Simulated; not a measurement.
# C4La2B4, BLYP: a self-consistent calculation at fixed positions

Program: an electronic-structure code (development build), plane waves with its own PAW datasets. The cell is a slab in vacuum. It was generated, and needn't be a real material.

## Input

Lengths are in Å, energies in eV and positions fractional. Keys for the starting density, mixing and convergence are left out.

```yaml
crystal:
  lattice:
    - [3.963878, 0.0, 0.0]
    - [0.182916, 7.922378, 0.0]
    - [0.0, 0.0, 14.502205]
  atoms:
    - { symbol: C, position: [0.510404, 0.245775, 0.06496] }
    - { symbol: C, position: [0.850348, 0.754686, 0.150472] }
    - { symbol: C, position: [0.512964, 0.247439, 0.238876] }
    - { symbol: C, position: [0.176137, 0.746442, 0.14998] }
    - { symbol: La, position: [0.993763, 0.001784, 0.02054] }
    - { symbol: La, position: [0.029018, 0.49797, 0.025392] }
    - { symbol: B, position: [0.226665, 0.247669, 0.157667] }
    - { symbol: B, position: [0.510636, 0.742903, 0.081863] }
    - { symbol: B, position: [0.791854, 0.240157, 0.152006] }
    - { symbol: B, position: [0.511954, 0.74798, 0.222686] }
kpoints:
  mp_grid: { grid: [5, 3, 1], shift: [0.0, 0.0, 0.0] }
magnetization:
  spin_polarized: false
scf:
  occupations: { method: fermi_dirac }
  lower_state_search: "off"
hamiltonian:
  pseudopotentials: { kind: paw }
  xc: blyp
basis:
  ecutwfc: 420
```

## Result

- Free energy: -14163.7249 eV per cell, -1416.3725 eV per atom (its zero depends on the PAW datasets)
- Energy extrapolated to zero smearing: -14163.6284 eV per cell
- Valence electrons: 50
- k-points at the start of the run: 8
- Spin: not polarised

Electrons near each atom are the smooth valence density's integral over a sphere (radii in Å: C 1.06, La 1.40, B 1.15). The spheres may overlap, only waves up to 11 Å⁻¹ are summed, and the values aren't ionic charges.

| Atom | Electrons |
|---|---|
| C 1 | 3.74 |
| C 2 | 4.46 |
| C 3 | 3.55 |
| C 4 | 4.48 |
| La 5 | 8.19 |
| La 6 | 8.20 |
| B 7 | 3.17 |
| B 8 | 3.10 |
| B 9 | 3.21 |
| B 10 | 2.67 |

Long-wave Fourier components of the smooth valence density, as its integral over the cell times exp(-iG·r), in electrons:

| h k l | d, Å | Re | Im |
|---|---|---|---|
| 0 0 1 | 14.502 | 35.2 | -24.1 |
| 0 1 0 | 7.922 | 0.23 | -0.43 |
| 0 0 2 | 7.251 | 10.8 | -23.2 |
| 0 1 1 | 6.953 | 0.31 | 0.26 |
| 0 1 -1 | 6.953 | -0.01 | 0.12 |
| 0 1 2 | 5.349 | 1.86 | -0.18 |
| 0 1 -2 | 5.349 | -1.78 | -0.73 |
| 0 0 3 | 4.834 | 2.29 | -9.52 |
| 0 1 3 | 4.127 | 1.38 | -2.80 |
| 0 1 -3 | 4.127 | -1.21 | -3.82 |
| 1 0 0 | 3.963 | 5.50 | -0.41 |
| 0 2 0 | 3.961 | -7.93 | -0.72 |
| 1 0 1 | 3.823 | 8.12 | 1.13 |
| 1 0 -1 | 3.823 | 7.94 | -2.27 |

This state isn't known to be the ground state.
